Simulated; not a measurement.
# Re2Ga2Si2, a composed functional: a self-consistent calculation at fixed positions

Program: an electronic-structure code (development build), plane waves with its own PAW datasets. The cell is strained, with displaced atoms. It was generated, and needn't be a real material.

## Input

Lengths are in Å, energies in eV and positions fractional. Keys for the starting density, mixing and convergence are left out.

```yaml
crystal:
  lattice:
    - [3.241034, -0.009433, -0.007119]
    - [-0.009433, 3.220762, 0.003903]
    - [-0.017951, 0.009841, 8.119957]
  atoms:
    - { symbol: Re, position: [0.732466, 0.731263, 0.730704] }
    - { symbol: Re, position: [0.231912, 0.224736, 0.271862] }
    - { symbol: Ga, position: [0.248753, 0.258032, 0.914344] }
    - { symbol: Ga, position: [0.722646, 0.748353, 0.079397] }
    - { symbol: Si, position: [0.777977, 0.737218, 0.40336] }
    - { symbol: Si, position: [0.256918, 0.230152, 0.565099] }
kpoints:
  mp_grid: { grid: [6, 6, 3], shift: [0.0, 0.5, 0.5] }
magnetization:
  spin_polarized: false
scf:
  occupations: { method: gaussian, width: 0.0155 }
  lower_state_search: "off"
hamiltonian:
  pseudopotentials: { kind: paw }
  xc: { exchange: r2scan, correlation: pbe }
basis:
  ecutwfc: 500
```

## Result

- Free energy: -30616.2792 eV per cell, -5102.7132 eV per atom (its zero depends on the PAW datasets)
- Energy extrapolated to zero smearing: -30616.2792 eV per cell
- Valence electrons: 64
- k-points at the start of the run: 54
- Spin: not polarised

Electrons near each atom are the smooth valence density's integral over a sphere (radii in Å: Re 1.40, Ga 1.40, Si 1.40). The spheres may overlap, only waves up to 11 Å⁻¹ are summed, and the values aren't ionic charges.

| Atom | Electrons |
|---|---|
| Re 1 | 13.72 |
| Re 2 | 13.98 |
| Ga 3 | 12.36 |
| Ga 4 | 12.35 |
| Si 5 | 4.01 |
| Si 6 | 3.85 |

Long-wave Fourier components of the smooth valence density, as its integral over the cell times exp(-iG·r), in electrons:

| h k l | d, Å | Re | Im |
|---|---|---|---|
| 0 0 1 | 8.120 | 11.8 | -0.11 |
| 0 0 2 | 4.060 | -7.93 | 1.21 |
| 1 0 0 | 3.241 | -1.33 | -0.18 |
| 0 1 0 | 3.221 | -0.14 | 0.04 |
| 1 0 -1 | 3.015 | 4.96 | 1.56 |
| 1 0 1 | 3.006 | -7.83 | -0.91 |
| 0 1 1 | 2.996 | -6.83 | -1.96 |
| 0 1 -1 | 2.991 | 5.61 | 2.79 |
| 0 0 3 | 2.707 | 5.85 | -0.15 |
| 1 0 -2 | 2.538 | -17.3 | -1.51 |
| 1 0 2 | 2.527 | 15.8 | 2.03 |
| 0 1 2 | 2.526 | 16.1 | 0.40 |
| 0 1 -2 | 2.520 | -17.1 | 0.21 |
| 1 -1 0 | 2.291 | 27.4 | 1.24 |

This state isn't known to be the ground state.
